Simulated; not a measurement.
# C3Pd3Mn3, r2SCAN with spin-orbit coupling: a self-consistent calculation at fixed positions

Program: an electronic-structure code (development build), plane waves with its own PAW datasets. The cell is a known structure type with other elements put in, at an estimated volume. It was generated, and needn't be a real material.

## Input

Lengths are in Å, energies in eV and positions fractional. Keys for the starting density, mixing and convergence are left out.

```yaml
crystal:
  lattice:
    - [3.023998, 5.237716, 0.0]
    - [-3.023998, 5.237716, 0.0]
    - [0.0, 0.0, 3.258576]
  atoms:
    - { symbol: C, position: [0.3333, 0.3334, 0.0] }
    - { symbol: C, position: [0.6667, 0.6666, 0.0] }
    - { symbol: C, position: [0.0, 0.0, 0.5] }
    - { symbol: Pd, position: [0.2589, 0.7411, 0.0] }
    - { symbol: Pd, position: [0.7411, 0.0, 0.0] }
    - { symbol: Pd, position: [0.0, 0.2589, 0.0] }
    - { symbol: Mn, position: [0.5914, 0.4086, 0.5] }
    - { symbol: Mn, position: [0.4086, 0.0, 0.5] }
    - { symbol: Mn, position: [0.0, 0.5914, 0.5] }
kpoints:
  mp_grid: { grid: [4, 4, 6], shift: [0.0, 0.0, 0.5] }
magnetization:
  noncollinear: true
  spin_orbit: true
scf:
  occupations: { method: cold, width: 0.057 }
hamiltonian:
  pseudopotentials: { kind: paw_fr }
  xc: r2scan
total_charge: -1
basis:
  ecutwfc: 500
```

## Result

- Free energy: -33369.8314 eV per cell, -3707.7590 eV per atom (its zero depends on the PAW datasets)
- Energy extrapolated to zero smearing: -33369.8287 eV per cell
- Valence electrons: 112
- k-points at the start of the run: 21
- Spin: spinor wavefunctions, with every site's spin moment under 0.01 μB

Electrons near each atom are the smooth valence density's integral over a sphere (radii in Å: C 1.06, Pd 1.40, Mn 1.40). The spheres may overlap, only waves up to 11 Å⁻¹ are summed, and the values aren't ionic charges.

| Atom | Electrons |
|---|---|
| C 1 | 3.54 |
| C 2 | 3.54 |
| C 3 | 3.65 |
| Pd 4 | 17.78 |
| Pd 5 | 17.78 |
| Pd 6 | 17.78 |
| Mn 7 | 14.54 |
| Mn 8 | 14.54 |
| Mn 9 | 14.54 |

Long-wave Fourier components of the smooth valence density, as its integral over the cell times exp(-iG·r), in electrons:

| h k l | d, Å | Re | Im |
|---|---|---|---|
| 0 1 0 | 5.238 | 4.77 | 0.00 |
| 1 0 0 | 5.238 | 4.78 | 0.00 |
| 1 1 0 | 5.238 | 4.78 | 0.00 |
| 0 0 1 | 3.259 | 6.77 | 0.00 |
| 1 -1 0 | 3.024 | -19.4 | 3.81 |
| 1 2 0 | 3.024 | -19.4 | 3.81 |
| 2 1 0 | 3.024 | -19.4 | -3.81 |
| 0 1 1 | 2.767 | 12.2 | 0.00 |
| 0 1 -1 | 2.767 | 12.2 | 0.00 |
| 1 0 1 | 2.767 | 12.2 | 0.00 |
| 1 0 -1 | 2.767 | 12.2 | 0.00 |
| 1 1 1 | 2.767 | 12.2 | 0.00 |
| 1 1 -1 | 2.767 | 12.2 | 0.00 |
| 0 2 0 | 2.619 | 7.08 | 0.00 |

A later search on this cell and these settings reached a state 731 meV per atom lower, so the state above isn't the ground state.
